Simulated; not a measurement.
# BaP2Zn2, PBE0 with spin-orbit coupling: a self-consistent calculation at fixed positions

Program: an electronic-structure code (development build), plane waves with its own PAW datasets. The cell matches entry 7221353 of the Crystallography Open Database, at 0.984 times its volume per atom.

## Input

Lengths are in Å, energies in eV and positions fractional. Keys for the starting density, mixing and convergence are left out.

```yaml
crystal:
  lattice:
    - [0.0, 3.997852, 0.0]
    - [3.997852, 0.0, 0.0]
    - [1.998926, 1.998926, -6.579197]
  atoms:
    - { symbol: Ba, position: [0.0, 0.0, 0.0] }
    - { symbol: P, position: [0.3607, 0.3607, 0.2786] }
    - { symbol: P, position: [0.6393, 0.6393, 0.7214] }
    - { symbol: Zn, position: [0.75, 0.25, 0.5] }
    - { symbol: Zn, position: [0.25, 0.75, 0.5] }
kpoints:
  mp_grid: { grid: [3, 3, 2], shift: [0, 0, 0] }
magnetization:
  noncollinear: true
  spin_orbit: true
scf:
  occupations: { method: fermi_dirac }
hamiltonian:
  pseudopotentials: { kind: paw_fr }
  xc: pbe0
basis:
  ecutwfc: 420
```

## Result

The hybrid ran on the mesh above. Its free energy and density were then corrected to a 5×5×3 mesh, by adding the change that a PBE run showed between the two meshes.

- Free energy: -14105.0287 eV per cell, -2821.0057 eV per atom (its zero depends on the PAW datasets)
- Valence electrons: 44
- k-points at the start of the run: 8
- Spin: spinor wavefunctions, with every site's spin moment under 0.01 μB

Electrons near each atom are the smooth valence density's integral over a sphere (radii in Å: Ba 1.40, P 1.39, Zn 1.40). The spheres may overlap, only waves up to 11 Å⁻¹ are summed, and the values aren't ionic charges.

| Atom | Electrons |
|---|---|
| Ba 1 | 7.36 |
| P 2 | 4.63 |
| P 3 | 4.63 |
| Zn 4 | 11.35 |
| Zn 5 | 11.35 |

Long-wave Fourier components of the smooth valence density, as its integral over the cell times exp(-iG·r), in electrons:

| h k l | d, Å | Re | Im |
|---|---|---|---|
| 0 0 1 | 6.579 | -15.8 | 0.00 |
| 0 1 0 | 3.825 | 1.26 | 0.00 |
| 0 1 1 | 3.825 | 1.26 | 0.00 |
| 1 0 0 | 3.825 | 1.26 | 0.00 |
| 1 0 1 | 3.825 | 1.26 | 0.00 |
| 0 0 2 | 3.290 | 17.4 | 0.00 |
| 0 1 2 | 2.955 | 6.37 | 0.00 |
| 0 1 -1 | 2.955 | 6.37 | 0.00 |
| 1 0 2 | 2.955 | 6.37 | 0.00 |
| 1 0 -1 | 2.955 | 6.37 | 0.00 |
| 1 1 1 | 2.827 | -10.1 | 0.00 |
| 1 -1 0 | 2.827 | -10.1 | 0.00 |
| 1 1 0 | 2.597 | 17.6 | 0.00 |
| 1 1 2 | 2.597 | 17.6 | 0.00 |

This state isn't known to be the ground state.
